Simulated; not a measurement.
# Co3RbSe2, PBE: a self-consistent calculation at fixed positions

Program: an electronic-structure code (development build), plane waves with its own PAW datasets. The cell is a known structure type with other elements put in, then strained and with its atoms displaced. It was generated, and needn't be a real material.

## Input

Lengths are in Å, energies in eV and positions fractional. Keys for the starting density, mixing and convergence are left out.

```yaml
crystal:
  lattice:
    - [5.735763, 0.004257, 0.016267]
    - [-2.864195, 4.94322, -0.018248]
    - [0.013904, -0.009983, 4.899999]
  atoms:
    - { symbol: Co, position: [0.535303, 0.064191, 0.058731] }
    - { symbol: Co, position: [0.992758, 0.480901, 0.96422] }
    - { symbol: Co, position: [0.477239, 0.507162, 0.000612] }
    - { symbol: Rb, position: [0.944669, 0.942432, 0.479292] }
    - { symbol: Se, position: [0.701541, 0.38078, 0.35151] }
    - { symbol: Se, position: [0.250297, 0.601515, 0.606738] }
kpoints:
  mp_grid: { grid: [4, 4, 4], shift: [0.5, 0.0, 0.0] }
magnetization:
  spin_polarized: false
scf:
  occupations: { method: fermi_dirac }
  lower_state_search: "off"
hamiltonian:
  pseudopotentials: { kind: paw }
  xc: pbe
basis:
  ecutwfc: 420
```

## Result

- Free energy: -29580.5956 eV per cell, -4930.0993 eV per atom (its zero depends on the PAW datasets)
- Energy extrapolated to zero smearing: -29580.3758 eV per cell
- Valence electrons: 92
- k-points at the start of the run: 32
- Spin: not polarised

Electrons near each atom are the smooth valence density's integral over a sphere (radii in Å: Co 1.39, Rb 1.40, Se 1.40). The spheres may overlap, only waves up to 11 Å⁻¹ are summed, and the values aren't ionic charges.

| Atom | Electrons |
|---|---|
| Co 1 | 16.46 |
| Co 2 | 16.60 |
| Co 3 | 16.22 |
| Rb 4 | 7.51 |
| Se 5 | 15.26 |
| Se 6 | 15.07 |

Long-wave Fourier components of the smooth valence density, as its integral over the cell times exp(-iG·r), in electrons:

| h k l | d, Å | Re | Im |
|---|---|---|---|
| 1 0 0 | 4.965 | -12.5 | 3.44 |
| 1 -1 0 | 4.958 | -22.5 | -0.20 |
| 0 1 0 | 4.945 | -31.0 | -5.93 |
| 0 0 1 | 4.900 | 18.4 | -5.42 |
| 1 -1 1 | 3.498 | -24.2 | 1.00 |
| 1 0 1 | 3.493 | 2.76 | 12.5 |
| 0 1 -1 | 3.488 | 5.28 | -1.45 |
| 1 0 -1 | 3.483 | -32.5 | -7.70 |
| 0 1 1 | 3.474 | -19.1 | -15.4 |
| 1 -1 -1 | 3.473 | 7.07 | -0.63 |
| 2 -1 0 | 2.868 | 11.0 | 1.93 |
| 1 1 0 | 2.860 | 8.58 | 12.2 |
| 1 -2 0 | 2.857 | 13.3 | -12.7 |
| 2 0 0 | 2.482 | 17.4 | -4.15 |

This state isn't known to be the ground state.
